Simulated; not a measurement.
# SrGaHSi, PBE: a self-consistent calculation at fixed positions

Program: an electronic-structure code (development build), plane waves with its own PAW datasets. The cell is strained, with displaced atoms. It was generated, and needn't be a real material.

## Input

Lengths are in Å, energies in eV and positions fractional. Keys for the starting density, mixing and convergence are left out.

```yaml
crystal:
  lattice:
    - [2.237165, 3.603446, 0.091533]
    - [-2.078801, 3.512015, 0.020633]
    - [0.084687, 0.077352, 4.973717]
  atoms:
    - { symbol: Sr, position: [0.000895, 0.997302, 0.977985] }
    - { symbol: Ga, position: [0.648432, 0.687685, 0.573055] }
    - { symbol: H, position: [0.717481, 0.619587, 0.926696] }
    - { symbol: Si, position: [0.299804, 0.358544, 0.428396] }
kpoints:
  mp_grid: { grid: [5, 5, 4], shift: [0.5, 0.0, 0.0] }
magnetization:
  spin_polarized: false
scf:
  occupations: { method: fermi_dirac }
  lower_state_search: "off"
hamiltonian:
  pseudopotentials: { kind: paw }
  xc: pbe
basis:
  ecutwfc: 420
```

## Result

- Free energy: -7980.3046 eV per cell, -1995.0762 eV per atom (its zero depends on the PAW datasets)
- Energy extrapolated to zero smearing: -7980.3032 eV per cell
- Valence electrons: 28
- k-points at the start of the run: 51
- Spin: not polarised

Electrons near each atom are the smooth valence density's integral over a sphere (radii in Å: Sr 1.40, Ga 1.40, H 0.66, Si 1.40). The spheres may overlap, only waves up to 11 Å⁻¹ are summed, and the values aren't ionic charges.

| Atom | Electrons |
|---|---|
| Sr 1 | 8.09 |
| Ga 2 | 12.17 |
| H 3 | 0.67 |
| Si 4 | 3.26 |

Long-wave Fourier components of the smooth valence density, as its integral over the cell times exp(-iG·r), in electrons:

| h k l | d, Å | Re | Im |
|---|---|---|---|
| 0 0 1 | 4.970 | -4.44 | 5.18 |
| 1 0 0 | 3.758 | -0.99 | 7.12 |
| 0 1 0 | 3.618 | 0.10 | 8.50 |
| 1 1 0 | 3.554 | -0.91 | -7.68 |
| 1 0 1 | 3.063 | 5.71 | -6.65 |
| 0 1 -1 | 2.942 | 11.9 | -5.40 |
| 1 0 -1 | 2.936 | 13.3 | -3.35 |
| 1 1 1 | 2.933 | 12.8 | 4.31 |
| 0 1 1 | 2.909 | 3.29 | -7.06 |
| 1 1 -1 | 2.850 | 4.51 | 6.96 |
| 0 0 2 | 2.485 | 9.03 | -4.65 |
| 1 -1 0 | 2.156 | 10.4 | 1.46 |
| 1 0 2 | 2.116 | 4.12 | 7.86 |
| 2 1 0 | 2.115 | 10.4 | 0.56 |

This state isn't known to be the ground state.
